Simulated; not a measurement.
# GeBe8O6, PBE: a self-consistent calculation at fixed positions

Program: an electronic-structure code (development build), plane waves with its own PAW datasets. The cell is a known structure type with other elements put in, at an estimated volume. It was generated, and needn't be a real material.

## Input

Lengths are in Å, energies in eV and positions fractional. Keys for the starting density, mixing and convergence are left out.

```yaml
crystal:
  lattice:
    - [2.496202, 4.323546, 0.0]
    - [-2.496202, 4.323546, 0.0]
    - [0.0, -2.882364, 4.64977]
  atoms:
    - { symbol: Ge, position: [0.0, 0.0, 0.0] }
    - { symbol: Be, position: [0.44, 0.11, 0.33] }
    - { symbol: Be, position: [0.78, 0.44, 0.33] }
    - { symbol: Be, position: [0.11, 0.78, 0.33] }
    - { symbol: Be, position: [0.56, 0.89, 0.67] }
    - { symbol: Be, position: [0.22, 0.56, 0.67] }
    - { symbol: Be, position: [0.89, 0.22, 0.67] }
    - { symbol: Be, position: [0.33, 0.33, 0.99] }
    - { symbol: Be, position: [0.67, 0.67, 0.01] }
    - { symbol: O, position: [0.393, 0.773, 0.249] }
    - { symbol: O, position: [0.083, 0.393, 0.249] }
    - { symbol: O, position: [0.773, 0.083, 0.249] }
    - { symbol: O, position: [0.607, 0.227, 0.751] }
    - { symbol: O, position: [0.917, 0.607, 0.751] }
    - { symbol: O, position: [0.227, 0.917, 0.751] }
kpoints:
  mp_grid: { grid: [4, 4, 4], shift: [0.0, 0.0, 0.0] }
magnetization:
  spin_polarized: false
scf:
  occupations: { method: cold, width: 0.177 }
  lower_state_search: "off"
hamiltonian:
  pseudopotentials: { kind: paw }
  xc: pbe
basis:
  ecutwfc: 420
```

## Result

- Free energy: -8423.9695 eV per cell, -561.5980 eV per atom (its zero depends on the PAW datasets)
- Energy extrapolated to zero smearing: -8423.9687 eV per cell
- Valence electrons: 66
- k-points at the start of the run: 14
- Spin: not polarised

Electrons near each atom are the smooth valence density's integral over a sphere (radii in Å: Ge 1.40, Be 1.31, O 0.95). The spheres may overlap, only waves up to 11 Å⁻¹ are summed, and the values aren't ionic charges.

| Atom | Electrons |
|---|---|
| Ge 1 | 14.94 |
| Be 2 | 3.83 |
| Be 3 | 3.83 |
| Be 4 | 3.83 |
| Be 5 | 3.83 |
| Be 6 | 3.83 |
| Be 7 | 3.83 |
| Be 8 | 2.31 |
| Be 9 | 2.31 |
| O 10 | 5.89 |
| O 11 | 5.89 |
| O 12 | 5.89 |
| O 13 | 5.89 |
| O 14 | 5.89 |
| O 15 | 5.89 |

Long-wave Fourier components of the smooth valence density, as its integral over the cell times exp(-iG·r), in electrons:

| h k l | d, Å | Re | Im |
|---|---|---|---|
| 0 0 1 | 4.650 | 10.8 | 0.00 |
| 0 1 0 | 4.130 | 12.6 | 0.00 |
| 1 0 0 | 4.130 | 12.6 | 0.00 |
| 1 1 -1 | 4.130 | 12.6 | 0.00 |
| 0 1 -1 | 3.675 | 11.1 | 0.00 |
| 1 0 -1 | 3.675 | 11.1 | 0.00 |
| 1 1 0 | 3.675 | 11.1 | 0.00 |
| 1 1 -2 | 2.714 | 7.75 | 0.00 |
| 0 1 1 | 2.714 | 7.75 | 0.00 |
| 1 0 1 | 2.714 | 7.75 | 0.00 |
| 1 -1 0 | 2.496 | -2.92 | 0.00 |
| 1 2 -1 | 2.496 | -2.92 | 0.00 |
| 2 1 -1 | 2.496 | -2.92 | 0.00 |
| 0 1 -2 | 2.344 | 6.38 | 0.00 |

This state isn't known to be the ground state.
